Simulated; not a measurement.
# Hg4S4Cl4Pd4, RPBE: a self-consistent calculation at fixed positions

Program: an electronic-structure code (development build), plane waves with its own PAW datasets. The cell is a known structure type with other elements put in, at an estimated volume. It was generated, and needn't be a real material.

## Input

Lengths are in Å, energies in eV and positions fractional. Keys for the starting density, mixing and convergence are left out.

```yaml
crystal:
  lattice:
    - [10.07240136, 0.0, 0.0]
    - [0.0, 9.02145662, 0.0]
    - [0.0, 0.0, 4.18055096]
  atoms:
    - { symbol: Hg, position: [0.25, 0.7172, 0.5] }
    - { symbol: Hg, position: [0.75, 0.2828, 0.5] }
    - { symbol: S, position: [0.0072, 0.7238, 0.5] }
    - { symbol: S, position: [0.9928, 0.2762, 0.5] }
    - { symbol: S, position: [0.5072, 0.2762, 0.5] }
    - { symbol: S, position: [0.4928, 0.7238, 0.5] }
    - { symbol: Hg, position: [0.5, 0.5, 0.5] }
    - { symbol: Hg, position: [0.0, 0.5, 0.5] }
    - { symbol: Cl, position: [0.25, 0.0495, 0.0] }
    - { symbol: Cl, position: [0.75, 0.9505, 0.0] }
    - { symbol: Cl, position: [0.25, 0.4743, 0.0] }
    - { symbol: Cl, position: [0.75, 0.5257, 0.0] }
    - { symbol: Pd, position: [0.0825, 0.3032, 0.0] }
    - { symbol: Pd, position: [0.9175, 0.6968, 0.0] }
    - { symbol: Pd, position: [0.5825, 0.6968, 0.0] }
    - { symbol: Pd, position: [0.4175, 0.3032, 0.0] }
kpoints:
  mp_grid: { grid: [2, 2, 4], shift: [0.0, 0.5, 0.5] }
magnetization:
  spin_polarized: false
scf:
  occupations: { method: fermi_dirac }
  lower_state_search: "off"
hamiltonian:
  pseudopotentials: { kind: paw }
  xc: rpbe
basis:
  ecutwfc: 420
```

## Result

- Free energy: -91183.5418 eV per cell, -5698.9714 eV per atom (its zero depends on the PAW datasets)
- Energy extrapolated to zero smearing: -91183.3332 eV per cell
- Valence electrons: 204
- k-points at the start of the run: 4
- Spin: not polarised

Electrons near each atom are the smooth valence density's integral over a sphere (radii in Å: Hg 1.40, S 1.32, Cl 1.28, Pd 1.40). The spheres may overlap, only waves up to 11 Å⁻¹ are summed, and the values aren't ionic charges.

| Atom | Electrons |
|---|---|
| Hg 1 | 18.58 |
| Hg 2 | 18.58 |
| S 3 | 6.07 |
| S 4 | 6.07 |
| S 5 | 6.07 |
| S 6 | 6.07 |
| Hg 7 | 19.50 |
| Hg 8 | 19.50 |
| Cl 9 | 6.11 |
| Cl 10 | 6.11 |
| Cl 11 | 6.41 |
| Cl 12 | 6.41 |
| Pd 13 | 17.48 |
| Pd 14 | 17.48 |
| Pd 15 | 17.48 |
| Pd 16 | 17.48 |

Long-wave Fourier components of the smooth valence density, as its integral over the cell times exp(-iG·r), in electrons:

| h k l | d, Å | Re | Im |
|---|---|---|---|
| 0 1 0 | 9.021 | -71.3 | 0.00 |
| 1 1 0 | 6.720 | -0.35 | 0.00 |
| 1 -1 0 | 6.720 | 0.35 | 0.00 |
| 2 0 0 | 5.036 | 26.7 | 0.00 |
| 0 2 0 | 4.511 | -40.2 | 0.00 |
| 2 1 0 | 4.397 | -37.3 | 0.00 |
| 2 -1 0 | 4.397 | -37.3 | 0.00 |
| 0 0 1 | 4.181 | -0.50 | 0.00 |
| 1 2 0 | 4.117 | 1.96 | 0.00 |
| 1 -2 0 | 4.117 | -1.96 | 0.00 |
| 0 1 1 | 3.793 | 19.4 | 0.00 |
| 0 1 -1 | 3.793 | 19.4 | 0.00 |
| 1 1 1 | 3.550 | -56.5 | 0.00 |
| 1 1 -1 | 3.550 | -56.5 | 0.00 |

This state isn't known to be the ground state.
